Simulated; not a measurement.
# Zn3F, r2SCANh: a self-consistent calculation at fixed positions

Program: an electronic-structure code (development build), plane waves with its own PAW datasets. The system is an isolated atom, molecule or cluster in a periodic box.

## Input

Lengths are in Å, energies in eV and positions fractional. Keys for the starting density, mixing and convergence are left out.

```yaml
crystal:
  lattice:
    - [13.316851, 0.0, 0.0]
    - [0.0, 13.316851, 0.0]
    - [0.0, 0.0, 13.316851]
  atoms:
    - { symbol: Zn, position: [0.42965775, 0.42965775, 0.380760975] }
    - { symbol: Zn, position: [0.42965775, 0.42965775, 0.619239025] }
    - { symbol: F, position: [0.5, 0.5, 0.5] }
    - { symbol: Zn, position: [0.608645663, 0.608645663, 0.5] }
kpoints:
  mp_grid: { grid: [1, 1, 1], shift: [0, 0, 0] }
magnetization:
  spin_polarized: true
scf:
  occupations: { method: fermi_dirac, width: 0.0959 }
hamiltonian:
  pseudopotentials: { kind: paw }
  xc: r2scanh
basis:
  ecutwfc: 500
```

## Result

- Free energy: -10779.9261 eV per cell, -2694.9815 eV per atom (its zero depends on the PAW datasets)
- Valence electrons: 43
- k-points at the start of the run: 1
- Spin: collinear
- Total spin moment of the cell: about 1.0 μB

Electrons near each atom are the smooth valence density's integral over a sphere (radii in Å: Zn 1.40, F 0.96). The spheres may overlap, only waves up to 11 Å⁻¹ are summed, and the values aren't ionic charges. The spin moments are the program's own, from other spheres that don't overlap.

| Atom | Electrons | Spin moment, μB |
|---|---|---|
| Zn 1 | 10.87 | 0.07 |
| Zn 2 | 10.87 | 0.07 |
| F 3 | 6.74 | 0.07 |
| Zn 4 | 10.93 | 0.03 |

Long-wave Fourier components of the smooth valence density, as its integral over the cell times exp(-iG·r), in electrons:

| h k l | d, Å | Re | Im |
|---|---|---|---|
| 0 0 1 | 13.317 | -35.8 | 0.00 |
| 0 1 0 | 13.317 | -37.1 | -2.56 |
| 1 0 0 | 13.317 | -37.1 | -2.56 |
| 0 1 1 | 9.416 | 30.8 | -0.15 |
| 0 1 -1 | 9.416 | 30.8 | -0.15 |
| 1 0 1 | 9.416 | 30.8 | -0.15 |
| 1 0 -1 | 9.416 | 30.8 | -0.15 |
| 1 1 0 | 9.416 | 23.5 | 6.43 |
| 1 -1 0 | 9.416 | 41.2 | 0.00 |
| 1 1 1 | 7.689 | -19.3 | -1.61 |
| 1 1 -1 | 7.689 | -19.3 | -1.61 |
| 1 -1 1 | 7.689 | -34.4 | 0.00 |
| 1 -1 -1 | 7.689 | -34.4 | 0.00 |
| 0 0 2 | 6.658 | 19.3 | 0.00 |

This state isn't known to be the ground state.
